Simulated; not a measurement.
# V2Cl4, r2SCAN +U with spin-orbit coupling: a self-consistent calculation at fixed positions

Program: an electronic-structure code (development build), plane waves with its own PAW datasets. The cell is strained, with displaced atoms. It was generated, and needn't be a real material.

## Input

Lengths are in Å, energies in eV and positions fractional. Keys for the starting density, mixing and convergence are left out.

```yaml
crystal:
  lattice:
    - [5.332275, 3.092215, -0.025228]
    - [-1.810939, 3.150263, -0.002631]
    - [1.742371, 3.105754, 5.863223]
  atoms:
    - { symbol: V, position: [0.986608, 0.979423, 0.957541], spin: 2, spin_axis: [0.25399, 0.45274, 0.8547] }
    - { symbol: V, position: [0.527166, 0.493597, 0.97455], spin: -2, spin_axis: [0.25399, 0.45274, 0.8547] }
    - { symbol: Cl, position: [0.064786, 0.323833, 0.235457] }
    - { symbol: Cl, position: [0.504834, 0.842481, 0.299397] }
    - { symbol: Cl, position: [0.454453, 0.078395, 0.717061] }
    - { symbol: Cl, position: [0.965677, 0.620249, 0.712166] }
kpoints:
  mp_grid: { grid: [4, 5, 3], shift: [0.5, 0.0, 0.0] }
magnetization:
  noncollinear: true
  spin_orbit: true
scf:
  occupations: { method: fermi_dirac, width: 0.0976 }
hamiltonian:
  pseudopotentials: { kind: paw_fr }
  xc: r2scan
  hubbard:
    projectors: all-electron-ortho-atomic
    sites: [{ species: V, l: d, u: 6.01, j: 0.96 }]
basis:
  ecutwfc: 500
```

## Result

- Free energy: -10172.1013 eV per cell, -1695.3502 eV per atom (its zero depends on the PAW datasets)
- Energy extrapolated to zero smearing: -10172.1013 eV per cell
- Valence electrons: 54
- k-points at the start of the run: 60
- Spin: spinor wavefunctions
- Total spin moment of the cell: about (0.0, 0.0, 0.0) μB

Electrons near each atom are the smooth valence density's integral over a sphere (radii in Å: V 1.40, Cl 1.28). The spheres may overlap, only waves up to 11 Å⁻¹ are summed, and the values aren't ionic charges. The spin moments are the program's own, under a smooth weight round each atom that overlaps its neighbours', so an atom can show some of a neighbour's spin and they needn't add up to the total.

| Atom | Electrons | Spin moment (x, y, z), μB |
|---|---|---|
| V 1 | 11.65 | 0.62, 1.10, 2.07 |
| V 2 | 11.64 | -0.61, -1.10, -2.07 |
| Cl 3 | 6.25 | 0.00, 0.00, 0.00 |
| Cl 4 | 6.21 | 0.00, 0.00, -0.01 |
| Cl 5 | 6.27 | 0.00, 0.00, -0.01 |
| Cl 6 | 6.33 | 0.01, 0.01, 0.02 |

Eigenvalues of the Hubbard occupation matrices (spin and orbital together):

- V 1 3d: 0.02 0.02 0.02 0.09 0.09 0.10 0.10 0.99 0.99 1.00
- V 2 3d: 0.02 0.02 0.02 0.08 0.08 0.11 0.11 0.99 0.99 1.00

Long-wave Fourier components of the smooth valence density, as the integral over the cell of the density times exp(-iG·r), in electrons:

| h k l | d, Å | Re | Im |
|---|---|---|---|
| 0 0 1 | 5.877 | 17.9 | 4.61 |
| 1 0 0 | 5.477 | -0.29 | 0.27 |
| 1 0 1 | 5.441 | -0.31 | 3.84 |
| 0 1 0 | 3.473 | 0.99 | 1.45 |
| 0 1 1 | 3.470 | -2.70 | 0.35 |
| 1 0 -1 | 3.319 | 2.97 | 0.82 |
| 1 0 2 | 3.295 | -2.27 | 2.34 |
| 1 1 1 | 3.135 | 10.1 | 2.46 |
| 1 -1 0 | 3.125 | 9.92 | -0.98 |
| 2 0 1 | 3.082 | 7.34 | 1.38 |
| 0 0 2 | 2.938 | 2.35 | 5.29 |
| 1 1 0 | 2.772 | 5.47 | -1.73 |
| 1 -1 -1 | 2.763 | 5.78 | -2.58 |
| 1 1 2 | 2.760 | 24.4 | 10.6 |

This state isn't known to be the ground state.
